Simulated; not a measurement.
# Si2CaCu2, PBE: a self-consistent calculation at fixed positions

Program: an electronic-structure code (development build), plane waves with its own PAW datasets. The cell matches entry 7222657 of the Crystallography Open Database, at 1.023 times its volume per atom.

## Input

Lengths are in Å, energies in eV and positions fractional. Keys for the starting density, mixing and convergence are left out.

```yaml
crystal:
  lattice:
    - [0.0, 4.070426, 0.0]
    - [4.070426, 0.0, 0.0]
    - [2.035213, 2.035213, -5.037656]
  atoms:
    - { symbol: Si, position: [0.384, 0.384, 0.232] }
    - { symbol: Si, position: [0.616, 0.616, 0.768] }
    - { symbol: Ca, position: [0.0, 0.0, 0.0] }
    - { symbol: Cu, position: [0.75, 0.25, 0.5] }
    - { symbol: Cu, position: [0.25, 0.75, 0.5] }
kpoints:
  mp_grid: { grid: [5, 5, 4], shift: [0.5, 0.5, 0.0] }
magnetization:
  spin_polarized: false
scf:
  occupations: { method: fermi_dirac }
  lower_state_search: "off"
hamiltonian:
  pseudopotentials: { kind: paw }
  xc: pbe
basis:
  ecutwfc: 420
```

## Result

- Free energy: -16340.9000 eV per cell, -3268.1800 eV per atom (its zero depends on the PAW datasets)
- Energy extrapolated to zero smearing: -16340.8732 eV per cell
- Valence electrons: 56
- k-points at the start of the run: 33
- Spin: not polarised

Electrons near each atom are the smooth valence density's integral over a sphere (radii in Å: Si 1.40, Ca 1.40, Cu 1.40). The spheres may overlap, only waves up to 11 Å⁻¹ are summed, and the values aren't ionic charges.

| Atom | Electrons |
|---|---|
| Si 1 | 3.53 |
| Si 2 | 3.53 |
| Ca 3 | 8.59 |
| Cu 4 | 18.69 |
| Cu 5 | 18.69 |

Long-wave Fourier components of the smooth valence density, as its integral over the cell times exp(-iG·r), in electrons:

| h k l | d, Å | Re | Im |
|---|---|---|---|
| 0 0 1 | 5.038 | -25.8 | 0.00 |
| 0 1 0 | 3.774 | 3.96 | 0.00 |
| 0 1 1 | 3.774 | 3.96 | 0.00 |
| 1 0 0 | 3.774 | 3.96 | 0.00 |
| 1 0 1 | 3.774 | 3.96 | 0.00 |
| 1 1 1 | 2.878 | -21.3 | 0.00 |
| 1 -1 0 | 2.878 | -21.3 | 0.00 |
| 0 1 2 | 2.591 | 5.59 | 0.00 |
| 0 1 -1 | 2.591 | 5.59 | 0.00 |
| 1 0 2 | 2.591 | 5.59 | 0.00 |
| 1 0 -1 | 2.591 | 5.59 | 0.00 |
| 0 0 2 | 2.519 | 30.2 | 0.00 |
| 1 1 0 | 2.499 | 31.3 | 0.00 |
| 1 1 2 | 2.499 | 31.3 | 0.00 |

This state isn't known to be the ground state.
